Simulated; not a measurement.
# Nb4Pt4Si4, r2SCAN: a self-consistent calculation at fixed positions

Program: an electronic-structure code (development build), plane waves with its own PAW datasets. The cell is strained, with displaced atoms. It was generated, and needn't be a real material.

## Input

Lengths are in Å, energies in eV and positions fractional. Keys for the starting density, mixing and convergence are left out.

```yaml
crystal:
  lattice:
    - [6.512487, 0.006825, -0.049408]
    - [0.004063, 3.931311, -0.01335]
    - [-0.056691, -0.025728, 7.58236]
  atoms:
    - { symbol: Nb, position: [0.038166, 0.249442, 0.156157] }
    - { symbol: Nb, position: [0.479236, 0.782342, 0.65879] }
    - { symbol: Nb, position: [0.536615, 0.25923, 0.321578] }
    - { symbol: Nb, position: [0.006368, 0.76535, 0.826832] }
    - { symbol: Pt, position: [0.159498, 0.244539, 0.575042] }
    - { symbol: Pt, position: [0.355264, 0.750227, 0.060637] }
    - { symbol: Pt, position: [0.638688, 0.218457, 0.928758] }
    - { symbol: Pt, position: [0.878197, 0.753984, 0.43589] }
    - { symbol: Si, position: [0.783345, 0.199123, 0.633644] }
    - { symbol: Si, position: [0.722433, 0.775251, 0.138617] }
    - { symbol: Si, position: [0.272344, 0.21964, 0.867374] }
    - { symbol: Si, position: [0.255846, 0.73195, 0.371269] }
kpoints:
  mp_grid: { grid: [3, 5, 3], shift: [0.5, 0.5, 0.5] }
magnetization:
  spin_polarized: false
scf:
  occupations: { method: fermi_dirac }
  lower_state_search: "off"
hamiltonian:
  pseudopotentials: { kind: paw }
  xc: r2scan
basis:
  ecutwfc: 500
```

## Result

- Free energy: -70966.4640 eV per cell, -5913.8720 eV per atom (its zero depends on the PAW datasets)
- Energy extrapolated to zero smearing: -70966.3372 eV per cell
- Valence electrons: 140
- k-points at the start of the run: 23
- Spin: not polarised

Electrons near each atom are the smooth valence density's integral over a sphere (radii in Å: Nb 1.40, Pt 1.40, Si 1.40). The spheres may overlap, only waves up to 11 Å⁻¹ are summed, and the values aren't ionic charges.

| Atom | Electrons |
|---|---|
| Nb 1 | 11.13 |
| Nb 2 | 11.24 |
| Nb 3 | 11.21 |
| Nb 4 | 11.25 |
| Pt 5 | 17.30 |
| Pt 6 | 17.32 |
| Pt 7 | 17.25 |
| Pt 8 | 17.21 |
| Si 9 | 3.83 |
| Si 10 | 3.79 |
| Si 11 | 4.14 |
| Si 12 | 3.80 |

Long-wave Fourier components of the smooth valence density, as its integral over the cell times exp(-iG·r), in electrons:

| h k l | d, Å | Re | Im |
|---|---|---|---|
| 0 0 1 | 7.582 | 0.68 | 1.96 |
| 1 0 0 | 6.512 | -0.35 | -4.87 |
| 1 0 -1 | 4.977 | -17.1 | -1.20 |
| 1 0 1 | 4.904 | -12.9 | -0.31 |
| 0 1 0 | 3.931 | 6.69 | 0.15 |
| 0 0 2 | 3.791 | 16.8 | -1.85 |
| 0 1 -1 | 3.500 | 3.63 | -5.60 |
| 0 1 1 | 3.480 | -0.80 | 2.64 |
| 1 1 0 | 3.369 | -0.18 | 4.12 |
| 1 -1 0 | 3.362 | -2.64 | -0.31 |
| 1 0 -2 | 3.298 | 25.9 | -1.52 |
| 2 0 0 | 3.256 | 13.1 | -3.94 |
| 1 0 2 | 3.255 | -25.3 | -0.96 |
| 1 1 -1 | 3.094 | 25.5 | 1.09 |

This state isn't known to be the ground state.
